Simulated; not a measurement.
# CoNLi, HSE06: a self-consistent calculation at fixed positions

Program: an electronic-structure code (development build), plane waves with its own PAW datasets. The cell is a known structure type with other elements put in, at an estimated volume. It was generated, and needn't be a real material.

## Input

Lengths are in Å, energies in eV and positions fractional. Keys for the starting density, mixing and convergence are left out.

```yaml
crystal:
  lattice:
    - [1.87511, 3.247782, 0.0]
    - [-1.87511, 3.247782, 0.0]
    - [0.0, 0.0, 3.532671]
  atoms:
    - { symbol: Co, position: [0.6667, 0.6666, 0.0] }
    - { symbol: "N", position: [0.6667, 0.6666, 0.5] }
    - { symbol: Li, position: [0.0, 0.0, 0.5] }
kpoints:
  mp_grid: { grid: [4, 4, 3], shift: [0, 0, 0] }
magnetization:
  spin_polarized: false
scf:
  occupations: { method: cold, width: 0.2284 }
hamiltonian:
  pseudopotentials: { kind: paw }
  xc: hse06
basis:
  ecutwfc: 420
```

## Result

The hybrid ran on the mesh above. Its free energy and density were then corrected to a 6×6×5 mesh, by adding the change that a PBE run showed between the two meshes.

- Free energy: -5711.5687 eV per cell, -1903.8562 eV per atom (its zero depends on the PAW datasets)
- Valence electrons: 25
- k-points at the start of the run: 14
- Spin: not polarised

Electrons near each atom are the smooth valence density's integral over a sphere (radii in Å: Co 1.39, N 1.02, Li 1.40). The spheres may overlap, only waves up to 11 Å⁻¹ are summed, and the values aren't ionic charges.

| Atom | Electrons |
|---|---|
| Co 1 | 17.28 |
| N 2 | 4.93 |
| Li 3 | 2.91 |

Long-wave Fourier components of the smooth valence density, as its integral over the cell times exp(-iG·r), in electrons:

| h k l | d, Å | Re | Im |
|---|---|---|---|
| 0 0 1 | 3.533 | 7.66 | 0.00 |
| 0 1 0 | 3.248 | -6.40 | 14.4 |
| 1 0 0 | 3.248 | -6.40 | 14.4 |
| 1 1 0 | 3.248 | -6.40 | -14.4 |
| 0 1 1 | 2.391 | -5.82 | 7.21 |
| 0 1 -1 | 2.391 | -5.82 | 7.21 |
| 1 0 1 | 2.391 | -5.81 | 7.21 |
| 1 0 -1 | 2.391 | -5.81 | 7.21 |
| 1 1 1 | 2.391 | -5.81 | -7.21 |
| 1 1 -1 | 2.391 | -5.81 | -7.21 |
| 1 2 0 | 1.875 | 12.2 | 0.01 |
| 1 -1 0 | 1.875 | 12.2 | -0.01 |
| 2 1 0 | 1.875 | 12.2 | 0.00 |
| 0 0 2 | 1.766 | 11.5 | 0.00 |

This state isn't known to be the ground state.
